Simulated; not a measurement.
# Br6Pd2, r2SCAN: a self-consistent calculation at fixed positions

Program: an electronic-structure code (development build), plane waves with its own PAW datasets. The cell is a known structure type with other elements put in, at an estimated volume. It was generated, and needn't be a real material.

## Input

Lengths are in Å, energies in eV and positions fractional. Keys for the starting density, mixing and convergence are left out.

```yaml
crystal:
  lattice:
    - [6.17686074, 0.0, 0.0]
    - [0.0, 6.17686074, 0.0]
    - [0.0, 0.0, 6.17686074]
  atoms:
    - { symbol: Br, position: [0.25, 0.0, 0.5] }
    - { symbol: Br, position: [0.5, 0.75, 0.0] }
    - { symbol: Br, position: [0.75, 0.0, 0.5] }
    - { symbol: Br, position: [0.5, 0.25, 0.0] }
    - { symbol: Br, position: [0.0, 0.5, 0.75] }
    - { symbol: Br, position: [0.0, 0.5, 0.25] }
    - { symbol: Pd, position: [0.0, 0.0, 0.0] }
    - { symbol: Pd, position: [0.5, 0.5, 0.5] }
kpoints:
  mp_grid: { grid: [3, 3, 3], shift: [0.5, 0.5, 0.5] }
magnetization:
  spin_polarized: false
scf:
  occupations: { method: fermi_dirac }
  lower_state_search: "off"
hamiltonian:
  pseudopotentials: { kind: paw }
  xc: r2scan
basis:
  ecutwfc: 500
```

## Result

- Free energy: -30724.0528 eV per cell, -3840.5066 eV per atom (its zero depends on the PAW datasets)
- Energy extrapolated to zero smearing: -30723.7734 eV per cell
- Valence electrons: 78
- k-points at the start of the run: 4
- Spin: not polarised

Electrons near each atom are the smooth valence density's integral over a sphere (radii in Å: Br 1.40, Pd 1.40). The spheres may overlap, only waves up to 11 Å⁻¹ are summed, and the values aren't ionic charges.

| Atom | Electrons |
|---|---|
| Br 1 | 5.83 |
| Br 2 | 5.83 |
| Br 3 | 5.83 |
| Br 4 | 5.83 |
| Br 5 | 5.83 |
| Br 6 | 5.83 |
| Pd 7 | 16.67 |
| Pd 8 | 16.67 |

Long-wave Fourier components of the smooth valence density, as its integral over the cell times exp(-iG·r), in electrons:

| h k l | d, Å | Re | Im |
|---|---|---|---|
| 0 1 1 | 4.368 | 19.6 | 0.00 |
| 0 1 -1 | 4.368 | 19.6 | 0.00 |
| 1 0 1 | 4.368 | 19.6 | 0.00 |
| 1 0 -1 | 4.368 | 19.6 | 0.00 |
| 1 1 0 | 4.368 | 19.6 | 0.00 |
| 1 -1 0 | 4.368 | 19.6 | 0.00 |
| 0 0 2 | 3.088 | 29.1 | 0.00 |
| 0 2 0 | 3.088 | 29.1 | 0.00 |
| 2 0 0 | 3.088 | 29.1 | 0.00 |
| 0 1 2 | 2.762 | 9.47 | 0.00 |
| 0 1 -2 | 2.762 | 9.47 | 0.00 |
| 0 2 1 | 2.762 | -9.47 | 0.00 |
| 0 2 -1 | 2.762 | -9.47 | 0.00 |
| 1 0 2 | 2.762 | -9.47 | 0.00 |

This state isn't known to be the ground state.
